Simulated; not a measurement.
# B2Fe4, LDA: a self-consistent calculation at fixed positions

Program: an electronic-structure code (development build), plane waves with its own PAW datasets. The cell matches entry 1511153 of the Crystallography Open Database, at 1.037 times its volume per atom.

## Input

Lengths are in Å, energies in eV and positions fractional. Keys for the starting density, mixing and convergence are left out.

```yaml
crystal:
  lattice:
    - [-2.58592184, 2.58592184, 2.15063259]
    - [2.58592184, -2.58592184, 2.15063259]
    - [2.58592184, 2.58592184, -2.15063259]
  atoms:
    - { symbol: B, position: [0.25, 0.25, 0.0] }
    - { symbol: B, position: [0.75, 0.75, 0.0] }
    - { symbol: Fe, position: [0.6661, 0.1661, 0.8322], spin: 4, spin_axis: [-0.66172, 0.73679, 0.13881] }
    - { symbol: Fe, position: [0.1661, 0.3339, 0.5], spin: 4, spin_axis: [-0.84512, 0.25981, -0.4672] }
    - { symbol: Fe, position: [0.3339, 0.8339, 0.1678], spin: 4, spin_axis: [0.52439, -0.82874, -0.19545] }
    - { symbol: Fe, position: [0.8339, 0.6661, 0.5], spin: 4, spin_axis: [-0.11144, 0.89092, -0.44027] }
kpoints:
  mp_grid: { grid: [5, 5, 5], shift: [0.5, 0.5, 0.5] }
magnetization:
  noncollinear: true
  spin_orbit: false
scf:
  occupations: { method: gaussian, width: 0.0755 }
hamiltonian:
  pseudopotentials: { kind: paw }
  xc: lda
basis:
  ecutwfc: 420
```

## Result

- Free energy: -17980.9757 eV per cell, -2996.8293 eV per atom (its zero depends on the PAW datasets)
- Energy extrapolated to zero smearing: -17980.9692 eV per cell
- Valence electrons: 70
- k-points at the start of the run: 75
- Spin: spinor wavefunctions
- Total spin moment of the cell: about (-4.6, 4.2, -3.9) μB

Electrons near each atom are the smooth valence density's integral over a sphere (radii in Å: B 1.15, Fe 1.40). The spheres may overlap, only waves up to 11 Å⁻¹ are summed, and the values aren't ionic charges. The spin moments are the program's own, under a smooth weight round each atom that overlaps its neighbours', so an atom can show some of a neighbour's spin and they needn't add up to the total.

| Atom | Electrons | Spin moment (x, y, z), μB |
|---|---|---|
| B 1 | 3.02 | -0.05, 0.05, -0.04 |
| B 2 | 3.02 | -0.05, 0.05, -0.04 |
| Fe 3 | 16.17 | -1.14, 1.06, -0.98 |
| Fe 4 | 16.17 | -1.14, 1.06, -0.98 |
| Fe 5 | 16.17 | -1.14, 1.06, -0.98 |
| Fe 6 | 16.17 | -1.14, 1.06, -0.98 |

Long-wave Fourier components of the smooth valence density, as its integral over the cell times exp(-iG·r), in electrons:

| h k l | d, Å | Re | Im |
|---|---|---|---|
| 0 0 1 | 3.657 | -9.32 | 0.00 |
| 1 -1 0 | 3.657 | -9.32 | 0.00 |
| 1 -1 1 | 2.586 | -18.5 | 0.00 |
| 1 -1 -1 | 2.586 | -18.5 | 0.00 |
| 1 1 -1 | 2.151 | 34.5 | 0.00 |
| 0 1 1 | 2.037 | 25.5 | 0.00 |
| 0 1 -2 | 2.037 | -25.5 | 0.00 |
| 1 0 1 | 2.037 | -25.5 | 0.00 |
| 1 0 -2 | 2.037 | 25.5 | 0.00 |
| 1 -2 0 | 2.037 | -25.5 | 0.00 |
| 1 -2 1 | 2.037 | 25.5 | 0.00 |
| 2 -1 0 | 2.037 | 25.5 | 0.00 |
| 2 -1 -1 | 2.037 | -25.5 | 0.00 |
| 0 2 -1 | 1.854 | -8.50 | 0.00 |

This state isn't known to be the ground state.
